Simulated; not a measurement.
# SrO6B2Sn, a composed functional: a self-consistent calculation at fixed positions

Program: an electronic-structure code (development build), plane waves with its own PAW datasets. The cell is a crystal's, with a point defect. It was generated, and needn't be a real material.

## Input

Lengths are in Å, energies in eV and positions fractional. Keys for the starting density, mixing and convergence are left out.

```yaml
crystal:
  lattice:
    - [2.499585, 4.394012, 0.070937]
    - [-2.551221, 4.423824, 0.002491]
    - [-2.456582, 1.532498, 5.698479]
  atoms:
    - { symbol: Sr, position: [0.995566, 0.010253, 0.988786] }
    - { symbol: O, position: [0.455922, 0.216856, 0.735297] }
    - { symbol: O, position: [0.336334, 0.704669, 0.743085] }
    - { symbol: B, position: [0.94888, 0.589633, 0.73194] }
    - { symbol: O, position: [0.539811, 0.784411, 0.259493] }
    - { symbol: O, position: [0.666602, 0.272958, 0.264561] }
    - { symbol: O, position: [0.050342, 0.402322, 0.268869] }
    - { symbol: B, position: [0.26411, 0.47924, 0.789262] }
    - { symbol: O, position: [0.738758, 0.526126, 0.222936] }
    - { symbol: Sn, position: [0.496975, 0.0058, 0.495213] }
kpoints:
  mp_grid: { grid: [4, 5, 3], shift: [0.0, 0.5, 0.5] }
magnetization:
  spin_polarized: false
scf:
  occupations: { method: fermi_dirac, width: 0.0466 }
  lower_state_search: "off"
hamiltonian:
  pseudopotentials: { kind: paw }
  xc: { exchange: rpbe, correlation: pbe }
basis:
  ecutwfc: 420
```

## Result

- Free energy: -13299.7987 eV per cell, -1329.9799 eV per atom (its zero depends on the PAW datasets)
- Energy extrapolated to zero smearing: -13299.7835 eV per cell
- Valence electrons: 66
- k-points at the start of the run: 31
- Spin: not polarised

Electrons near each atom are the smooth valence density's integral over a sphere (radii in Å: Sr 1.40, O 0.95, B 1.15, Sn 1.40). The spheres may overlap, only waves up to 11 Å⁻¹ are summed, and the values aren't ionic charges.

| Atom | Electrons |
|---|---|
| Sr 1 | 8.02 |
| O 2 | 5.85 |
| O 3 | 5.91 |
| B 4 | 3.13 |
| O 5 | 5.97 |
| O 6 | 5.77 |
| O 7 | 5.86 |
| B 8 | 5.40 |
| O 9 | 6.25 |
| Sn 10 | 12.50 |

Long-wave Fourier components of the smooth valence density, as its integral over the cell times exp(-iG·r), in electrons:

| h k l | d, Å | Re | Im |
|---|---|---|---|
| 0 0 1 | 5.718 | -4.96 | -5.60 |
| 1 0 0 | 4.257 | -12.8 | 1.82 |
| 1 1 0 | 4.252 | -6.26 | -3.32 |
| 0 1 1 | 4.250 | -7.58 | 5.22 |
| 1 1 1 | 3.948 | 2.13 | 3.05 |
| 0 1 0 | 3.943 | 3.52 | -2.14 |
| 1 0 -1 | 3.837 | 0.43 | 2.77 |
| 1 0 1 | 3.107 | 27.0 | -1.66 |
| 0 1 2 | 3.050 | 23.6 | 2.03 |
| 1 1 -1 | 3.048 | 25.1 | -4.77 |
| 0 0 2 | 2.859 | -15.0 | 1.05 |
| 1 1 2 | 2.730 | -2.74 | 2.91 |
| 0 1 -1 | 2.727 | -1.51 | -3.69 |
| 1 0 -2 | 2.655 | 3.14 | -2.32 |

This state isn't known to be the ground state.
